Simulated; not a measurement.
# Nb, a composed functional: a self-consistent calculation at fixed positions

Program: an electronic-structure code (development build), plane waves with its own PAW datasets. The system is an isolated atom, molecule or cluster in a periodic box.

## Input

Lengths are in Å, energies in eV and positions fractional. Keys for the starting density, mixing and convergence are left out.

```yaml
crystal:
  lattice:
    - [7.925198, 0.0, 0.0]
    - [0.0, 7.925198, 0.0]
    - [0.0, 0.0, 7.925198]
  atoms:
    - { symbol: Nb, position: [0.5, 0.5, 0.5], spin: 5.0 }
kpoints:
  mp_grid: { grid: [1, 1, 1], shift: [0.0, 0.0, 0.0] }
magnetization:
  spin_polarized: true
scf:
  occupations: { method: gaussian, width: 0.0103 }
hamiltonian:
  pseudopotentials: { kind: paw }
  xc: { exchange: r2scan, correlation: pbe }
basis:
  ecutwfc: 500
```

## Result

- Free energy: -4556.6073 eV per cell, -4556.6073 eV per atom (its zero depends on the PAW datasets)
- Energy extrapolated to zero smearing: -4556.6073 eV per cell
- Valence electrons: 13
- k-points at the start of the run: 1 (the crystal's symmetry wasn't imposed)
- Spin: collinear
- Total spin moment of the cell: about -5.0 μB

Electrons near each atom are the smooth valence density's integral over a sphere (radii in Å: Nb 1.40). The spheres may overlap, only waves up to 11 Å⁻¹ are summed, and the values aren't ionic charges. The spin moments are the program's own, from other spheres that don't overlap.

| Atom | Electrons | Spin moment, μB |
|---|---|---|
| Nb 1 | 11.11 | -4.95 |

Long-wave Fourier components of the smooth valence density, as its integral over the cell times exp(-iG·r), in electrons:

| h k l | d, Å | Re | Im |
|---|---|---|---|
| 0 0 1 | 7.925 | -11.6 | 0.00 |
| 0 1 0 | 7.925 | -11.6 | 0.00 |
| 1 0 0 | 7.925 | -11.6 | 0.00 |
| 0 1 1 | 5.604 | 10.6 | 0.00 |
| 0 1 -1 | 5.604 | 10.4 | 0.00 |
| 1 0 1 | 5.604 | 10.6 | 0.00 |
| 1 0 -1 | 5.604 | 10.4 | 0.00 |
| 1 1 0 | 5.604 | 10.6 | 0.00 |
| 1 -1 0 | 5.604 | 10.4 | 0.00 |
| 1 1 1 | 4.576 | -9.70 | 0.00 |
| 1 1 -1 | 4.576 | -9.47 | 0.00 |
| 1 -1 1 | 4.576 | -9.47 | 0.00 |
| 1 -1 -1 | 4.576 | -9.47 | 0.00 |
| 0 0 2 | 3.963 | 8.80 | 0.00 |

This state isn't known to be the ground state.
